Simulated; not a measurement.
# C2Cl3H3, PBE: a self-consistent calculation at fixed positions

Program: an electronic-structure code (development build), plane waves with its own PAW datasets. The system is an isolated atom, molecule or cluster in a periodic box.

## Input

Lengths are in Å, energies in eV and positions fractional. Keys for the starting density, mixing and convergence are left out.

```yaml
crystal:
  lattice:
    - [14.096479, 0.0, 0.0]
    - [0.0, 14.662456, 0.0]
    - [0.0, 0.0, 13.828368]
  atoms:
    - { symbol: C, position: [0.548721283, 0.566590316, 0.519647066] }
    - { symbol: C, position: [0.496122104, 0.475664116, 0.528015874] }
    - { symbol: Cl, position: [0.59645641, 0.585243871, 0.403496513] }
    - { symbol: H, position: [0.604177877, 0.566649954, 0.57271569] }
    - { symbol: H, position: [0.498439842, 0.61945679, 0.539849164] }
    - { symbol: H, position: [0.468318332, 0.467612405, 0.596503487] }
    - { symbol: Cl, position: [0.395822123, 0.470269589, 0.446100001] }
    - { symbol: Cl, position: [0.574700422, 0.38054321, 0.503900037] }
kpoints:
  mp_grid: { grid: [1, 1, 1], shift: [0.0, 0.0, 0.0] }
magnetization:
  spin_polarized: false
scf:
  occupations: { method: gaussian, width: 0.0252 }
  lower_state_search: "off"
hamiltonian:
  pseudopotentials: { kind: paw }
  xc: pbe
basis:
  ecutwfc: 420
```

## Result

- Free energy: -3789.5377 eV per cell, -473.6922 eV per atom (its zero depends on the PAW datasets)
- Energy extrapolated to zero smearing: -3789.5377 eV per cell
- Valence electrons: 32
- k-points at the start of the run: 1
- Spin: not polarised

Electrons near each atom are the smooth valence density's integral over a sphere (radii in Å: C 1.06, Cl 1.28, H 0.66). The spheres may overlap, only waves up to 11 Å⁻¹ are summed, and the values aren't ionic charges.

| Atom | Electrons |
|---|---|
| C 1 | 4.56 |
| C 2 | 4.37 |
| Cl 3 | 6.35 |
| H 4 | 0.90 |
| H 5 | 0.88 |
| H 6 | 0.96 |
| Cl 7 | 6.30 |
| Cl 8 | 6.30 |

Long-wave Fourier components of the smooth valence density, as its integral over the cell times exp(-iG·r), in electrons:

| h k l | d, Å | Re | Im |
|---|---|---|---|
| 0 1 0 | 14.662 | -27.4 | -0.65 |
| 1 0 0 | 14.097 | -27.3 | 4.28 |
| 0 0 1 | 13.828 | -29.0 | -3.75 |
| 1 1 0 | 10.162 | 22.0 | -2.15 |
| 1 -1 0 | 10.162 | 24.7 | -3.39 |
| 0 1 1 | 10.060 | 26.2 | 4.39 |
| 0 1 -1 | 10.060 | 23.5 | -2.08 |
| 1 0 1 | 9.872 | 25.3 | -1.06 |
| 1 0 -1 | 9.872 | 24.3 | -6.29 |
| 1 1 1 | 8.189 | -21.6 | 0.24 |
| 1 1 -1 | 8.189 | -19.0 | 2.35 |
| 1 -1 1 | 8.189 | -21.4 | -0.09 |
| 1 -1 -1 | 8.189 | -23.0 | 6.75 |
| 0 2 0 | 7.331 | 16.5 | 0.27 |

This state isn't known to be the ground state.
